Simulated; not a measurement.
# Sb2Na2Ti2O, a composed functional: a self-consistent calculation at fixed positions

Program: an electronic-structure code (development build), plane waves with its own PAW datasets. The cell is strained, with displaced atoms. It was generated, and needn't be a real material.

## Input

Lengths are in Å, energies in eV and positions fractional. Keys for the starting density, mixing and convergence are left out.

```yaml
crystal:
  lattice:
    - [0.091434, 4.156983, 0.073584]
    - [4.15968, 0.091434, -0.006255]
    - [2.138028, 1.977505, -8.254543]
  atoms:
    - { symbol: Sb, position: [0.119494, 0.137766, 0.738707] }
    - { symbol: Sb, position: [0.928446, 0.854239, 0.248059] }
    - { symbol: Na, position: [0.322528, 0.34784, 0.382938] }
    - { symbol: Na, position: [0.687233, 0.673721, 0.622893] }
    - { symbol: Ti, position: [0.495552, 0.977561, 0.003402] }
    - { symbol: Ti, position: [0.968001, 0.500175, 0.028325] }
    - { symbol: O, position: [0.516415, 0.447671, 0.998371] }
kpoints:
  mp_grid: { grid: [5, 5, 2], shift: [0.0, 0.0, 0.5] }
magnetization:
  spin_polarized: false
scf:
  occupations: { method: gaussian, width: 0.153 }
  lower_state_search: "off"
hamiltonian:
  pseudopotentials: { kind: paw }
  xc:
    exchange: { pbe: { weight: 1.0, kappa: 0.967, mu: 0.2651 } }
    correlation: lyp
basis:
  ecutwfc: 420
```

## Result

- Free energy: -21642.3024 eV per cell, -3091.7575 eV per atom (its zero depends on the PAW datasets)
- Energy extrapolated to zero smearing: -21642.2763 eV per cell
- Valence electrons: 78
- k-points at the start of the run: 25
- Spin: not polarised

Electrons near each atom are the smooth valence density's integral over a sphere (radii in Å: Sb 1.40, Na 1.40, Ti 1.40, O 0.95). The spheres may overlap, only waves up to 11 Å⁻¹ are summed, and the values aren't ionic charges.

| Atom | Electrons |
|---|---|
| Sb 1 | 13.24 |
| Sb 2 | 13.39 |
| Na 3 | 8.36 |
| Na 4 | 8.34 |
| Ti 5 | 11.08 |
| Ti 6 | 11.06 |
| O 7 | 5.75 |

Long-wave Fourier components of the smooth valence density, as its integral over the cell times exp(-iG·r), in electrons:

| h k l | d, Å | Re | Im |
|---|---|---|---|
| 0 0 1 | 8.284 | 14.6 | -1.92 |
| 0 0 2 | 4.142 | 1.16 | -5.33 |
| 1 0 0 | 4.062 | 6.75 | -0.48 |
| 0 1 1 | 4.036 | 8.99 | 2.34 |
| 0 1 0 | 4.028 | 1.30 | 0.54 |
| 1 0 1 | 3.994 | 1.95 | -0.47 |
| 1 0 -1 | 3.377 | -3.79 | 5.20 |
| 0 1 2 | 3.328 | -5.65 | -0.69 |
| 0 1 -1 | 3.314 | -6.56 | -1.96 |
| 1 0 2 | 3.264 | -8.96 | -0.43 |
| 1 1 1 | 3.005 | 20.5 | -3.18 |
| 1 -1 0 | 2.875 | 19.3 | -4.93 |
| 1 1 0 | 2.845 | -15.6 | -1.02 |
| 1 1 2 | 2.804 | -22.9 | 2.86 |

This state isn't known to be the ground state.
